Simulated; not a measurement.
# S8Cu2Rb2Ho4, r2SCAN: a self-consistent calculation at fixed positions

Program: an electronic-structure code (development build), plane waves with its own PAW datasets. The cell is a known structure type with other elements put in, at an estimated volume. It was generated, and needn't be a real material.

## Input

Lengths are in Å, energies in eV and positions fractional. Keys for the starting density, mixing and convergence are left out.

```yaml
crystal:
  lattice:
    - [3.975161, 0.0, 0.0]
    - [1.98758, -6.798154, 0.0]
    - [0.0, 0.0, -13.640596]
  atoms:
    - { symbol: S, position: [0.26108, 0.47784, 0.38974] }
    - { symbol: S, position: [0.73892, 0.52216, 0.88974] }
    - { symbol: S, position: [0.73892, 0.52216, 0.61026] }
    - { symbol: S, position: [0.26108, 0.47784, 0.11026] }
    - { symbol: S, position: [0.4256, 0.1488, 0.75] }
    - { symbol: S, position: [0.5744, 0.8512, 0.25] }
    - { symbol: Cu, position: [0.83516, 0.32968, 0.75] }
    - { symbol: Cu, position: [0.16484, 0.67032, 0.25] }
    - { symbol: Rb, position: [0.10719, 0.78562, 0.75] }
    - { symbol: Rb, position: [0.89281, 0.21438, 0.25] }
    - { symbol: S, position: [0.0, 0.0, 0.0] }
    - { symbol: S, position: [0.0, 0.0, 0.5] }
    - { symbol: Ho, position: [0.36588, 0.26824, 0.93847] }
    - { symbol: Ho, position: [0.63412, 0.73176, 0.43847] }
    - { symbol: Ho, position: [0.63412, 0.73176, 0.06153] }
    - { symbol: Ho, position: [0.36588, 0.26824, 0.56153] }
kpoints:
  mp_grid: { grid: [5, 3, 2], shift: [0.5, 0.0, 0.5] }
magnetization:
  spin_polarized: false
scf:
  occupations: { method: fermi_dirac }
  lower_state_search: standard
hamiltonian:
  pseudopotentials: { kind: paw }
  xc: r2scan
basis:
  ecutwfc: 500
```

## Result

- Free energy: -72405.5711 eV per cell, -4525.3482 eV per atom (its zero depends on the PAW datasets)
- Energy extrapolated to zero smearing: -72404.8603 eV per cell
- Valence electrons: 188
- k-points at the start of the run: 8
- Spin: not polarised

Electrons near each atom are the smooth valence density's integral over a sphere (radii in Å: S 1.32, Cu 1.40, Rb 1.40, Ho 1.40). The spheres may overlap, only waves up to 11 Å⁻¹ are summed, and the values aren't ionic charges.

| Atom | Electrons |
|---|---|
| S 1 | 5.47 |
| S 2 | 5.47 |
| S 3 | 5.47 |
| S 4 | 5.47 |
| S 5 | 5.47 |
| S 6 | 5.47 |
| Cu 7 | 18.74 |
| Cu 8 | 18.74 |
| Rb 9 | 7.52 |
| Rb 10 | 7.52 |
| S 11 | 5.36 |
| S 12 | 5.36 |
| Ho 13 | 18.86 |
| Ho 14 | 18.86 |
| Ho 15 | 18.86 |
| Ho 16 | 18.86 |

Long-wave Fourier components of the smooth valence density, as its integral over the cell times exp(-iG·r), in electrons:

| h k l | d, Å | Re | Im |
|---|---|---|---|
| 0 0 2 | 6.820 | 6.95 | 0.00 |
| 0 1 0 | 6.798 | -26.5 | 0.00 |
| 0 1 1 | 6.084 | 50.6 | 0.00 |
| 0 1 -1 | 6.084 | -50.6 | 0.00 |
| 0 1 2 | 4.815 | 8.14 | 0.00 |
| 0 1 -2 | 4.815 | 8.14 | 0.00 |
| 1 0 0 | 3.815 | -16.6 | 0.00 |
| 1 1 0 | 3.815 | -16.6 | 0.00 |
| 0 1 3 | 3.779 | 31.1 | 0.00 |
| 0 1 -3 | 3.779 | -31.1 | 0.00 |
| 1 0 1 | 3.674 | -9.26 | 0.00 |
| 1 0 -1 | 3.674 | 9.26 | 0.00 |
| 1 1 1 | 3.674 | 9.26 | 0.00 |
| 1 1 -1 | 3.674 | -9.26 | 0.00 |

This state isn't known to be the ground state.
